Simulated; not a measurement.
# LuO8V2Rb3, a composed functional: a self-consistent calculation at fixed positions

Program: an electronic-structure code (development build), plane waves with its own PAW datasets. The cell is a known structure type with other elements put in, at an estimated volume. It was generated, and needn't be a real material.

## Input

Lengths are in Å, energies in eV and positions fractional. Keys for the starting density, mixing and convergence are left out.

```yaml
crystal:
  lattice:
    - [6.09865321, 0.0, 0.0]
    - [-3.04932711, 5.28159014, 0.0]
    - [0.0, 0.0, 7.89335529]
  atoms:
    - { symbol: Lu, position: [0.0, 0.0, 0.5] }
    - { symbol: O, position: [0.6667, 0.3333, 0.036] }
    - { symbol: O, position: [0.3333, 0.6667, 0.964] }
    - { symbol: V, position: [0.6667, 0.3333, 0.2541] }
    - { symbol: V, position: [0.3333, 0.6667, 0.7459] }
    - { symbol: Rb, position: [0.0, 0.0, 0.0] }
    - { symbol: O, position: [0.3485, 0.1743, 0.3298] }
    - { symbol: O, position: [0.8257, 0.1742, 0.3298] }
    - { symbol: O, position: [0.8258, 0.6515, 0.3298] }
    - { symbol: O, position: [0.1743, 0.3485, 0.6702] }
    - { symbol: O, position: [0.1742, 0.8257, 0.6702] }
    - { symbol: O, position: [0.6515, 0.8258, 0.6702] }
    - { symbol: Rb, position: [0.6667, 0.3333, 0.7058] }
    - { symbol: Rb, position: [0.3333, 0.6667, 0.2942] }
kpoints:
  mp_grid: { grid: [4, 4, 3], shift: [0.0, 0.0, 0.5] }
magnetization:
  spin_polarized: false
scf:
  occupations: { method: fermi_dirac }
  lower_state_search: "off"
hamiltonian:
  pseudopotentials: { kind: paw }
  xc: { exchange: { slater: 0.49, pbe: 0.51 }, correlation: pbesol }
basis:
  ecutwfc: 420
```

## Result

- Free energy: -34451.9854 eV per cell, -2460.8561 eV per atom (its zero depends on the PAW datasets)
- Energy extrapolated to zero smearing: -34451.9854 eV per cell
- Valence electrons: 126
- k-points at the start of the run: 17
- Spin: not polarised

Electrons near each atom are the smooth valence density's integral over a sphere (radii in Å: Lu 1.40, O 0.95, V 1.40, Rb 1.40). The spheres may overlap, only waves up to 11 Å⁻¹ are summed, and the values aren't ionic charges.

| Atom | Electrons |
|---|---|
| Lu 1 | 22.92 |
| O 2 | 5.59 |
| O 3 | 5.59 |
| V 4 | 14.14 |
| V 5 | 14.14 |
| Rb 6 | 7.42 |
| O 7 | 5.64 |
| O 8 | 5.64 |
| O 9 | 5.64 |
| O 10 | 5.64 |
| O 11 | 5.64 |
| O 12 | 5.64 |
| Rb 13 | 7.48 |
| Rb 14 | 7.48 |

Long-wave Fourier components of the smooth valence density, as its integral over the cell times exp(-iG·r), in electrons:

| h k l | d, Å | Re | Im |
|---|---|---|---|
| 0 0 1 | 7.893 | -25.7 | 0.00 |
| 0 1 0 | 5.282 | 8.82 | 0.00 |
| 1 0 0 | 5.282 | 8.82 | 0.00 |
| 1 -1 0 | 5.282 | 8.80 | 0.00 |
| 0 1 1 | 4.390 | -37.8 | 0.00 |
| 0 1 -1 | 4.390 | -0.84 | 0.00 |
| 1 0 1 | 4.390 | -0.84 | 0.00 |
| 1 0 -1 | 4.390 | -37.8 | 0.00 |
| 1 -1 1 | 4.390 | -37.8 | 0.00 |
| 1 -1 -1 | 4.390 | -0.85 | 0.00 |
| 0 0 2 | 3.947 | -10.8 | 0.00 |
| 0 1 2 | 3.162 | 29.1 | 0.00 |
| 0 1 -2 | 3.162 | 27.7 | 0.00 |
| 1 0 2 | 3.162 | 27.7 | 0.00 |

This state isn't known to be the ground state.
